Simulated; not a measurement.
# Sn2S2Ni3, a composed functional: a self-consistent calculation at fixed positions

Program: an electronic-structure code (development build), plane waves with its own PAW datasets. The cell matches entry 1524229 of the Crystallography Open Database, at 1.019 times its volume per atom.

## Input

Lengths are in Å, energies in eV and positions fractional. Keys for the starting density, mixing and convergence are left out.

```yaml
crystal:
  lattice:
    - [5.438406, 0.0, 0.0]
    - [2.663118, 4.741738, 0.0]
    - [2.663118, 1.558691, 4.478231]
  atoms:
    - { symbol: Sn, position: [0.5, 0.5, 0.5] }
    - { symbol: S, position: [0.215, 0.215, 0.215] }
    - { symbol: S, position: [0.785, 0.785, 0.785] }
    - { symbol: Sn, position: [0.0, 0.0, 0.0] }
    - { symbol: Ni, position: [0.0, 0.5, 0.5] }
    - { symbol: Ni, position: [0.5, 0.0, 0.5] }
    - { symbol: Ni, position: [0.5, 0.5, 0.0] }
kpoints:
  mp_grid: { grid: [4, 4, 4], shift: [0.5, 0.5, 0.5] }
magnetization:
  spin_polarized: false
scf:
  occupations: { method: fermi_dirac }
  lower_state_search: "off"
hamiltonian:
  pseudopotentials: { kind: paw }
  xc: { exchange: r2scan, correlation: pbe }
basis:
  ecutwfc: 500
```

## Result

- Free energy: -31425.1060 eV per cell, -4489.3009 eV per atom (its zero depends on the PAW datasets)
- Energy extrapolated to zero smearing: -31425.0499 eV per cell
- Valence electrons: 94
- k-points at the start of the run: 10
- Spin: not polarised

Electrons near each atom are the smooth valence density's integral over a sphere (radii in Å: Sn 1.40, S 1.32, Ni 1.38). The spheres may overlap, only waves up to 11 Å⁻¹ are summed, and the values aren't ionic charges.

| Atom | Electrons |
|---|---|
| Sn 1 | 12.16 |
| S 2 | 5.50 |
| S 3 | 5.50 |
| Sn 4 | 12.18 |
| Ni 5 | 17.94 |
| Ni 6 | 17.94 |
| Ni 7 | 17.94 |

Long-wave Fourier components of the smooth valence density, as its integral over the cell times exp(-iG·r), in electrons:

| h k l | d, Å | Re | Im |
|---|---|---|---|
| 0 1 0 | 4.478 | -13.9 | 0.00 |
| 0 0 1 | 4.478 | -13.9 | 0.00 |
| 1 0 0 | 4.478 | -13.9 | 0.00 |
| 1 1 1 | 4.418 | 42.0 | 0.00 |
| 0 1 1 | 3.865 | -2.16 | 0.00 |
| 1 1 0 | 3.865 | -2.16 | 0.00 |
| 1 0 1 | 3.865 | -2.16 | 0.00 |
| 0 1 -1 | 2.747 | 6.28 | 0.00 |
| 1 0 -1 | 2.747 | 6.28 | 0.00 |
| 1 -1 0 | 2.747 | 6.28 | 0.00 |
| 1 2 1 | 2.719 | 4.58 | 0.00 |
| 2 1 1 | 2.719 | 4.58 | 0.00 |
| 1 1 2 | 2.719 | 4.58 | 0.00 |
| 1 -1 1 | 2.342 | 36.0 | 0.00 |

This state isn't known to be the ground state.
